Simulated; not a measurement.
# Cu8Se8, PBE +U: a self-consistent calculation at fixed positions

Program: an electronic-structure code (development build), plane waves with its own PAW datasets. The cell is a slab in vacuum. It was generated, and needn't be a real material.

## Input

Lengths are in Å, energies in eV and positions fractional. Keys for the starting density, mixing and convergence are left out.

```yaml
crystal:
  lattice:
    - [5.731662, 0.0, 0.0]
    - [-0.083528, 5.32736, 0.0]
    - [0.0, 0.0, 18.214282]
  atoms:
    - { symbol: Cu, position: [0.198055, 0.209973, 0.116144] }
    - { symbol: Cu, position: [0.730511, 0.76262, 0.424484] }
    - { symbol: Cu, position: [0.201055, 0.737992, 0.265722] }
    - { symbol: Cu, position: [0.727953, 0.301922, 0.57413] }
    - { symbol: Cu, position: [0.685522, 0.706077, 0.11214] }
    - { symbol: Cu, position: [0.221813, 0.269264, 0.420762] }
    - { symbol: Cu, position: [0.700579, 0.23173, 0.270964] }
    - { symbol: Cu, position: [0.233946, 0.805693, 0.576038] }
    - { symbol: Se, position: [0.434194, 0.4695, 0.037569] }
    - { symbol: Se, position: [0.959923, 0.030383, 0.344905] }
    - { symbol: Se, position: [0.93288, 0.464566, 0.195156] }
    - { symbol: Se, position: [0.441658, 0.044246, 0.499385] }
    - { symbol: Se, position: [0.937564, 0.933822, 0.039765] }
    - { symbol: Se, position: [0.455052, 0.480817, 0.344545] }
    - { symbol: Se, position: [0.465027, 0.978156, 0.193411] }
    - { symbol: Se, position: [0.002775, 0.539212, 0.500459] }
kpoints:
  mp_grid: { grid: [3, 4, 1], shift: [0.5, 0.5, 0.0] }
magnetization:
  spin_polarized: false
scf:
  occupations: { method: gaussian, width: 0.2772 }
  lower_state_search: "off"
hamiltonian:
  pseudopotentials: { kind: paw }
  xc: pbe
  hubbard:
    projectors: all-electron-ortho-atomic
    sites: [{ species: Cu, l: d, u_eff: 2.47 }]
basis:
  ecutwfc: 420
```

## Result

- Free energy: -96748.9616 eV per cell, -6046.8101 eV per atom (its zero depends on the PAW datasets)
- Energy extrapolated to zero smearing: -96748.6992 eV per cell
- Valence electrons: 280
- k-points at the start of the run: 6
- Spin: not polarised

Electrons near each atom are the smooth valence density's integral over a sphere (radii in Å: Cu 1.40, Se 1.40). The spheres may overlap, only waves up to 11 Å⁻¹ are summed, and the values aren't ionic charges.

| Atom | Electrons |
|---|---|
| Cu 1 | 18.47 |
| Cu 2 | 18.39 |
| Cu 3 | 18.48 |
| Cu 4 | 18.16 |
| Cu 5 | 18.65 |
| Cu 6 | 18.86 |
| Cu 7 | 18.83 |
| Cu 8 | 18.40 |
| Se 9 | 14.78 |
| Se 10 | 15.05 |
| Se 11 | 15.01 |
| Se 12 | 15.13 |
| Se 13 | 14.78 |
| Se 14 | 15.09 |
| Se 15 | 15.01 |
| Se 16 | 15.04 |

Eigenvalues of the Hubbard occupation matrices (for one spin):

- Cu 1 3d: 0.94 0.96 0.96 0.99 0.99
- Cu 2 3d: 0.95 0.97 0.97 0.99 0.99
- Cu 3 3d: 0.95 0.96 0.97 0.99 0.99
- Cu 4 3d: 0.97 0.98 0.99 1.00 1.00
- Cu 5 3d: 0.94 0.95 0.95 0.98 0.99
- Cu 6 3d: 0.94 0.96 0.97 0.99 0.99
- Cu 7 3d: 0.94 0.96 0.96 0.99 0.99
- Cu 8 3d: 0.95 0.98 0.99 0.99 1.00

Long-wave Fourier components of the smooth valence density, as its integral over the cell times exp(-iG·r), in electrons:

| h k l | d, Å | Re | Im |
|---|---|---|---|
| 0 0 1 | 18.214 | -50.5 | -126 |
| 0 0 2 | 9.107 | 34.5 | -32.7 |
| 0 0 3 | 6.071 | -21.1 | -7.46 |
| 1 0 0 | 5.731 | -0.77 | -3.76 |
| 1 0 1 | 5.467 | -1.09 | 5.68 |
| 1 0 -1 | 5.467 | -3.87 | 4.50 |
| 0 1 0 | 5.327 | -1.05 | -3.06 |
| 0 1 1 | 5.113 | -5.31 | 6.07 |
| 0 1 -1 | 5.113 | 3.78 | 5.91 |
| 1 0 2 | 4.851 | 1.24 | -2.77 |
| 1 0 -2 | 4.851 | 0.43 | -7.78 |
| 0 1 2 | 4.598 | 3.91 | 4.68 |
| 0 1 -2 | 4.598 | -7.94 | 5.81 |
| 0 0 4 | 4.554 | 2.09 | -38.7 |

This state isn't known to be the ground state.
